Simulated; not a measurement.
# Si4O8, PBEsol: a self-consistent calculation at fixed positions

Program: an electronic-structure code (development build), plane waves with its own PAW datasets. The cell matches entry 9001578 of the Crystallography Open Database, at 1.037 times its volume per atom.

## Input

Lengths are in Å, energies in eV and positions fractional. Keys for the starting density, mixing and convergence are left out.

```yaml
crystal:
  lattice:
    - [5.03220945, 0.0, 0.0]
    - [0.0, 5.03220945, 0.0]
    - [0.0, 0.0, 7.00654977]
  atoms:
    - { symbol: Si, position: [0.30028, 0.30028, 0.0] }
    - { symbol: Si, position: [0.19972, 0.80028, 0.25] }
    - { symbol: Si, position: [0.69972, 0.69972, 0.5] }
    - { symbol: Si, position: [0.80028, 0.19972, 0.75] }
    - { symbol: O, position: [0.2392, 0.1044, 0.1787] }
    - { symbol: O, position: [0.3956, 0.7392, 0.4287] }
    - { symbol: O, position: [0.7608, 0.8956, 0.6787] }
    - { symbol: O, position: [0.6044, 0.2608, 0.9287] }
    - { symbol: O, position: [0.7392, 0.3956, 0.5713] }
    - { symbol: O, position: [0.8956, 0.7608, 0.3213] }
    - { symbol: O, position: [0.2608, 0.6044, 0.0713] }
    - { symbol: O, position: [0.1044, 0.2392, 0.8213] }
kpoints:
  mp_grid: { grid: [4, 4, 3], shift: [0.5, 0.5, 0.0] }
magnetization:
  spin_polarized: false
scf:
  occupations: { method: fermi_dirac }
  lower_state_search: "off"
hamiltonian:
  pseudopotentials: { kind: paw }
  xc: pbesol
basis:
  ecutwfc: 420
```

## Result

- Free energy: -6986.4565 eV per cell, -582.2047 eV per atom (its zero depends on the PAW datasets)
- Energy extrapolated to zero smearing: -6986.4565 eV per cell
- Valence electrons: 64
- k-points at the start of the run: 6
- Spin: not polarised

Electrons near each atom are the smooth valence density's integral over a sphere (radii in Å: Si 1.40, O 0.95). The spheres may overlap, only waves up to 11 Å⁻¹ are summed, and the values aren't ionic charges.

| Atom | Electrons |
|---|---|
| Si 1 | 7.22 |
| Si 2 | 7.22 |
| Si 3 | 7.22 |
| Si 4 | 7.22 |
| O 5 | 5.96 |
| O 6 | 5.96 |
| O 7 | 5.96 |
| O 8 | 5.96 |
| O 9 | 5.96 |
| O 10 | 5.96 |
| O 11 | 5.96 |
| O 12 | 5.96 |

Long-wave Fourier components of the smooth valence density, as its integral over the cell times exp(-iG·r), in electrons:

| h k l | d, Å | Re | Im |
|---|---|---|---|
| 0 1 1 | 4.087 | 14.1 | -14.1 |
| 0 1 -1 | 4.087 | -14.1 | -14.1 |
| 1 0 1 | 4.087 | -14.1 | -14.1 |
| 1 0 -1 | 4.087 | 14.1 | -14.1 |
| 1 1 0 | 3.558 | 2.59 | 0.00 |
| 1 -1 0 | 3.558 | 2.59 | 0.00 |
| 1 1 1 | 3.173 | 0.00 | 7.03 |
| 1 1 -1 | 3.173 | 0.00 | 7.03 |
| 1 -1 1 | 3.173 | -7.03 | 0.00 |
| 1 -1 -1 | 3.173 | 7.03 | 0.00 |
| 0 1 2 | 2.875 | -10.5 | 0.00 |
| 0 1 -2 | 2.875 | -10.5 | 0.00 |
| 1 0 2 | 2.875 | -10.5 | 0.00 |
| 1 0 -2 | 2.875 | -10.5 | 0.00 |

This state isn't known to be the ground state.
